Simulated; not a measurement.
# PtKBr6, ωPBEh: a self-consistent calculation at fixed positions

Program: an electronic-structure code (development build), plane waves with its own PAW datasets. The cell is a crystal's, with a point defect. It was generated, and needn't be a real material.

## Input

Lengths are in Å, energies in eV and positions fractional. Keys for the starting density, mixing and convergence are left out.

```yaml
crystal:
  lattice:
    - [0.022535, 5.089879, 5.092918]
    - [5.072604, 0.042652, 5.072802]
    - [5.070272, 5.067431, 0.044983]
  atoms:
    - { symbol: Pt, position: [0.993037, 0.009934, 0.995982] }
    - { symbol: K, position: [0.753565, 0.73735, 0.761794] }
    - { symbol: Br, position: [0.767811, 0.243981, 0.22437] }
    - { symbol: Br, position: [0.251903, 0.758531, 0.2144] }
    - { symbol: Br, position: [0.236216, 0.759199, 0.775468] }
    - { symbol: Br, position: [0.755736, 0.255636, 0.753185] }
    - { symbol: Br, position: [0.232808, 0.260767, 0.752907] }
    - { symbol: Br, position: [0.77893, 0.750907, 0.229851] }
kpoints:
  mp_grid: { grid: [2, 2, 2], shift: [0, 0, 0] }
magnetization:
  spin_polarized: false
scf:
  occupations: { method: fermi_dirac }
hamiltonian:
  pseudopotentials: { kind: paw }
  xc: wpbeh
basis:
  ecutwfc: 420
```

## Result

The hybrid ran on the mesh above. Its free energy and density were then corrected to a 3×3×3 mesh, by adding the change that a PBE run showed between the two meshes.

- Free energy: -30764.9543 eV per cell, -3845.6193 eV per atom (its zero depends on the PAW datasets)
- Valence electrons: 69
- k-points at the start of the run: 8
- Spin: not polarised

Electrons near each atom are the smooth valence density's integral over a sphere (radii in Å: Pt 1.40, K 1.40, Br 1.40). The spheres may overlap, only waves up to 11 Å⁻¹ are summed, and the values aren't ionic charges.

| Atom | Electrons |
|---|---|
| Pt 1 | 17.28 |
| K 2 | 7.80 |
| Br 3 | 6.15 |
| Br 4 | 6.08 |
| Br 5 | 6.10 |
| Br 6 | 6.08 |
| Br 7 | 6.04 |
| Br 8 | 6.10 |

Long-wave Fourier components of the smooth valence density, as its integral over the cell times exp(-iG·r), in electrons:

| h k l | d, Å | Re | Im |
|---|---|---|---|
| 1 1 1 | 5.884 | 18.4 | -7.16 |
| 1 0 0 | 5.849 | 18.4 | 7.85 |
| 0 1 0 | 5.819 | 15.1 | 6.24 |
| 0 0 1 | 5.815 | 19.9 | 7.80 |
| 0 1 1 | 5.060 | 17.9 | 0.25 |
| 1 1 0 | 5.060 | 17.8 | -0.86 |
| 1 0 1 | 5.057 | 17.8 | 0.97 |
| 2 1 1 | 3.600 | 10.7 | 0.49 |
| 1 2 1 | 3.587 | 10.5 | 0.26 |
| 1 1 2 | 3.584 | 11.0 | -0.71 |
| 1 -1 0 | 3.570 | 10.3 | 0.59 |
| 1 0 -1 | 3.569 | 10.8 | 0.39 |
| 0 1 -1 | 3.554 | 10.5 | 1.50 |
| 2 2 1 | 3.067 | 10.9 | 5.02 |

This state isn't known to be the ground state.
